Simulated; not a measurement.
# SmBr3Cs, PBE: a self-consistent calculation at fixed positions

Program: an electronic-structure code (development build), plane waves with its own PAW datasets. The cell is a known structure type with other elements put in, at an estimated volume. It was generated, and needn't be a real material.

## Input

Lengths are in Å, energies in eV and positions fractional. Keys for the starting density, mixing and convergence are left out.

```yaml
crystal:
  lattice:
    - [6.21812346, 0.0, 0.0]
    - [0.0, 6.21812346, 0.0]
    - [0.0, 0.0, 6.21812346]
  atoms:
    - { symbol: Sm, position: [0.0, 0.0, 0.0], spin: 6.0 }
    - { symbol: Br, position: [0.5, 0.0, 0.0] }
    - { symbol: Br, position: [0.0, 0.5, 0.0] }
    - { symbol: Br, position: [0.0, 0.0, 0.5] }
    - { symbol: Cs, position: [0.5, 0.5, 0.5] }
kpoints:
  mp_grid: { grid: [3, 3, 3], shift: [0.0, 0.0, 0.0] }
magnetization:
  spin_polarized: true
scf:
  occupations: { method: fermi_dirac }
hamiltonian:
  pseudopotentials: { kind: paw }
  xc: pbe
basis:
  ecutwfc: 420
```

## Result

- Free energy: -22274.4573 eV per cell, -4454.8915 eV per atom (its zero depends on the PAW datasets)
- Energy extrapolated to zero smearing: -22274.3315 eV per cell
- Valence electrons: 46
- k-points at the start of the run: 14 (the crystal's symmetry wasn't imposed)
- Spin: collinear
- Total spin moment of the cell: about 6.0 μB

Electrons near each atom are the smooth valence density's integral over a sphere (radii in Å: Sm 1.40, Br 1.40, Cs 1.40). The spheres may overlap, only waves up to 11 Å⁻¹ are summed, and the values aren't ionic charges. The spin moments are the program's own, from other spheres that don't overlap.

| Atom | Electrons | Spin moment, μB |
|---|---|---|
| Sm 1 | 13.72 | 5.87 |
| Br 2 | 6.08 | -0.01 |
| Br 3 | 6.08 | -0.01 |
| Br 4 | 6.08 | -0.01 |
| Cs 5 | 6.66 | 0.00 |

Long-wave Fourier components of the smooth valence density, as its integral over the cell times exp(-iG·r), in electrons:

| h k l | d, Å | Re | Im |
|---|---|---|---|
| 0 0 1 | 6.218 | 12.6 | 0.00 |
| 0 1 0 | 6.218 | 12.6 | 0.00 |
| 1 0 0 | 6.218 | 12.6 | 0.00 |
| 0 1 1 | 4.397 | 11.9 | 0.00 |
| 0 1 -1 | 4.397 | 11.9 | 0.00 |
| 1 0 1 | 4.397 | 11.9 | 0.00 |
| 1 0 -1 | 4.397 | 11.9 | 0.00 |
| 1 1 0 | 4.397 | 11.9 | 0.00 |
| 1 -1 0 | 4.397 | 11.9 | 0.00 |
| 1 1 1 | 3.590 | -5.34 | 0.00 |
| 1 1 -1 | 3.590 | -5.34 | 0.00 |
| 1 -1 1 | 3.590 | -5.34 | 0.00 |
| 1 -1 -1 | 3.590 | -5.34 | 0.00 |
| 0 0 2 | 3.109 | 21.6 | 0.00 |

This state isn't known to be the ground state. An open f shell has many self-consistent states, and a run often ends in a higher one.
